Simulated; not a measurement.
# Br4PtRb2, r2SCAN: a self-consistent calculation at fixed positions

Program: an electronic-structure code (development build), plane waves with its own PAW datasets. The cell is a known structure type with other elements put in, then strained and with its atoms displaced. It was generated, and needn't be a real material.

## Input

Lengths are in Å, energies in eV and positions fractional. Keys for the starting density, mixing and convergence are left out.

```yaml
crystal:
  lattice:
    - [7.375771, -0.017818, -0.025601]
    - [-0.017818, 7.413267, -0.057187]
    - [-0.014889, -0.033259, 4.361262]
  atoms:
    - { symbol: Br, position: [0.243514, 0.239589, 0.952786] }
    - { symbol: Br, position: [0.777812, 0.219604, 0.004887] }
    - { symbol: Br, position: [0.75387, 0.784956, 0.027541] }
    - { symbol: Br, position: [0.224978, 0.778593, 0.001604] }
    - { symbol: Pt, position: [0.00659, 0.987314, 0.021706] }
    - { symbol: Rb, position: [0.503925, 0.013948, 0.546315] }
    - { symbol: Rb, position: [0.03449, 0.502477, 0.529493] }
kpoints:
  mp_grid: { grid: [3, 3, 4], shift: [0.0, 0.5, 0.0] }
magnetization:
  spin_polarized: false
scf:
  occupations: { method: methfessel_paxton, width: 0.0228 }
  lower_state_search: "off"
hamiltonian:
  pseudopotentials: { kind: paw }
  xc: r2scan
basis:
  ecutwfc: 500
```

## Result

- Free energy: -30272.5885 eV per cell, -4324.6555 eV per atom (its zero depends on the PAW datasets)
- Energy extrapolated to zero smearing: -30272.5885 eV per cell
- Valence electrons: 64
- k-points at the start of the run: 19
- Spin: not polarised

Electrons near each atom are the smooth valence density's integral over a sphere (radii in Å: Br 1.40, Pt 1.40, Rb 1.40). The spheres may overlap, only waves up to 11 Å⁻¹ are summed, and the values aren't ionic charges.

| Atom | Electrons |
|---|---|
| Br 1 | 6.15 |
| Br 2 | 6.21 |
| Br 3 | 6.20 |
| Br 4 | 6.38 |
| Pt 5 | 17.18 |
| Rb 6 | 7.50 |
| Rb 7 | 7.48 |

Long-wave Fourier components of the smooth valence density, as its integral over the cell times exp(-iG·r), in electrons:

| h k l | d, Å | Re | Im |
|---|---|---|---|
| 0 1 0 | 7.412 | 20.4 | 0.60 |
| 1 0 0 | 7.376 | 18.7 | -2.12 |
| 1 -1 0 | 5.241 | 2.25 | 0.11 |
| 1 1 0 | 5.216 | 2.08 | 3.54 |
| 0 0 1 | 4.361 | 20.5 | 1.28 |
| 0 1 -1 | 3.784 | 13.3 | 2.66 |
| 1 0 -1 | 3.765 | 12.2 | 2.84 |
| 1 0 1 | 3.742 | 16.2 | -1.72 |
| 0 1 1 | 3.734 | 17.2 | 0.10 |
| 0 2 0 | 3.706 | 8.10 | 2.05 |
| 2 0 0 | 3.688 | 7.31 | -3.52 |
| 1 1 -1 | 3.372 | 21.2 | 3.77 |
| 1 -1 1 | 3.362 | 20.7 | -4.68 |
| 1 -1 -1 | 3.342 | 20.9 | 1.83 |

This state isn't known to be the ground state.
